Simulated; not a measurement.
# Mg2Zr2N4, r2SCAN: a self-consistent calculation at fixed positions

Program: an electronic-structure code (development build), plane waves with its own PAW datasets. The cell is a known structure type with other elements put in, at an estimated volume. It was generated, and needn't be a real material.

## Input

Lengths are in Å, energies in eV and positions fractional. Keys for the starting density, mixing and convergence are left out.

```yaml
crystal:
  lattice:
    - [2.964356, 0.0, 0.0]
    - [-1.482173, 2.567212, 0.0]
    - [0.0, 0.0, 10.744367]
  atoms:
    - { symbol: Mg, position: [0.0, 0.0, 0.0] }
    - { symbol: Mg, position: [0.0, 0.0, 0.5] }
    - { symbol: Zr, position: [0.33333, 0.66667, 0.75] }
    - { symbol: Zr, position: [0.66666, 0.33333, 0.25] }
    - { symbol: "N", position: [0.33333, 0.66667, 0.1384] }
    - { symbol: "N", position: [0.66666, 0.33333, 0.6384] }
    - { symbol: "N", position: [0.33333, 0.66667, 0.3616] }
    - { symbol: "N", position: [0.66667, 0.33334, 0.8616] }
kpoints:
  mp_grid: { grid: [7, 7, 2], shift: [0.0, 0.0, 0.0] }
magnetization:
  spin_polarized: false
scf:
  occupations: { method: fermi_dirac }
  lower_state_search: "off"
hamiltonian:
  pseudopotentials: { kind: paw }
  xc: r2scan
basis:
  ecutwfc: 500
```

## Result

- Free energy: -13790.9622 eV per cell, -1723.8703 eV per atom (its zero depends on the PAW datasets)
- Energy extrapolated to zero smearing: -13790.9618 eV per cell
- Valence electrons: 64
- k-points at the start of the run: 16
- Spin: not polarised

Electrons near each atom are the smooth valence density's integral over a sphere (radii in Å: Mg 1.40, Zr 1.40, N 1.02). The spheres may overlap, only waves up to 11 Å⁻¹ are summed, and the values aren't ionic charges.

| Atom | Electrons |
|---|---|
| Mg 1 | 9.38 |
| Mg 2 | 9.38 |
| Zr 3 | 11.07 |
| Zr 4 | 11.07 |
| N 5 | 5.18 |
| N 6 | 5.18 |
| N 7 | 5.18 |
| N 8 | 5.18 |

Long-wave Fourier components of the smooth valence density, as the integral over the cell of the density times exp(-iG·r), in electrons:

| h k l | d, Å | Re | Im |
|---|---|---|---|
| 0 0 2 | 5.372 | -4.25 | 0.00 |
| 0 0 4 | 2.686 | 11.6 | 0.00 |
| 1 0 0 | 2.567 | 2.11 | 0.00 |
| 1 -1 0 | 2.567 | 2.11 | 0.00 |
| 0 1 0 | 2.567 | 2.11 | 0.00 |
| 1 -1 1 | 2.497 | -0.20 | 0.00 |
| 1 -1 -1 | 2.497 | 0.20 | 0.00 |
| 1 0 1 | 2.497 | 0.20 | 0.00 |
| 1 0 -1 | 2.497 | -0.20 | 0.00 |
| 0 1 1 | 2.497 | -0.20 | 0.00 |
| 0 1 -1 | 2.497 | 0.20 | 0.00 |
| 1 -1 2 | 2.316 | 17.8 | 0.00 |
| 1 -1 -2 | 2.316 | 17.8 | 0.00 |
| 0 1 2 | 2.316 | 17.8 | 0.00 |

This state isn't known to be the ground state.
